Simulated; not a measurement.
# As3Sr3Na3, PBE: a self-consistent calculation at fixed positions

Program: an electronic-structure code (development build), plane waves with its own PAW datasets. The cell is a crystal's, with a point defect. It was generated, and needn't be a real material.

## Input

Lengths are in Å, energies in eV and positions fractional. Keys for the starting density, mixing and convergence are left out.

```yaml
crystal:
  lattice:
    - [4.055714, 6.891341, 0.017629]
    - [-3.952761, 6.831901, -0.01534]
    - [0.019308, 0.000774, 4.670029]
  atoms:
    - { symbol: As, position: [0.585075, 0.398038, 0.490687] }
    - { symbol: Sr, position: [0.417411, 0.999055, 0.468671] }
    - { symbol: Sr, position: [0.994721, 0.580924, 0.470792] }
    - { symbol: As, position: [0.999735, 0.99985, 0.505064] }
    - { symbol: As, position: [0.333115, 0.339875, 0.005689] }
    - { symbol: Sr, position: [0.644435, 0.673035, 0.003423] }
    - { symbol: Na, position: [0.239656, 0.759962, 0.006014] }
    - { symbol: Na, position: [0.781882, 0.99432, 0.992991] }
    - { symbol: Na, position: [0.003408, 0.239518, 0.013114] }
kpoints:
  mp_grid: { grid: [3, 3, 4], shift: [0.5, 0.5, 0.5] }
magnetization:
  spin_polarized: false
scf:
  occupations: { method: fermi_dirac }
  lower_state_search: "off"
hamiltonian:
  pseudopotentials: { kind: paw }
  xc: pbe
basis:
  ecutwfc: 420
```

## Result

- Free energy: -29660.6763 eV per cell, -3295.6307 eV per atom (its zero depends on the PAW datasets)
- Energy extrapolated to zero smearing: -29660.5586 eV per cell
- Valence electrons: 102
- k-points at the start of the run: 18
- Spin: not polarised

Electrons near each atom are the smooth valence density's integral over a sphere (radii in Å: As 1.40, Sr 1.40, Na 1.40). The spheres may overlap, only waves up to 11 Å⁻¹ are summed, and the values aren't ionic charges.

| Atom | Electrons |
|---|---|
| As 1 | 13.66 |
| Sr 2 | 8.06 |
| Sr 3 | 8.05 |
| As 4 | 13.90 |
| As 5 | 13.81 |
| Sr 6 | 8.14 |
| Na 7 | 8.35 |
| Na 8 | 8.35 |
| Na 9 | 8.34 |

Long-wave Fourier components of the smooth valence density, as the integral over the cell of the density times exp(-iG·r), in electrons:

| h k l | d, Å | Re | Im |
|---|---|---|---|
| 1 0 0 | 6.962 | 1.57 | -2.60 |
| 0 1 0 | 6.872 | 1.94 | -8.26 |
| 1 1 0 | 6.861 | 13.3 | 5.79 |
| 0 0 1 | 4.670 | 3.82 | -4.11 |
| 1 -1 0 | 4.004 | 18.9 | -1.92 |
| 2 1 0 | 3.998 | 10.2 | 1.83 |
| 1 2 0 | 3.946 | 13.2 | -2.69 |
| 1 0 1 | 3.891 | -3.78 | -8.41 |
| 0 1 -1 | 3.875 | -3.41 | -1.68 |
| 1 0 -1 | 3.865 | -1.64 | -9.62 |
| 1 1 1 | 3.861 | -12.8 | 5.61 |
| 1 1 -1 | 3.860 | -11.4 | 2.26 |
| 0 1 1 | 3.850 | -4.29 | 0.82 |
| 2 0 0 | 3.481 | 11.1 | 1.11 |

This state isn't known to be the ground state.
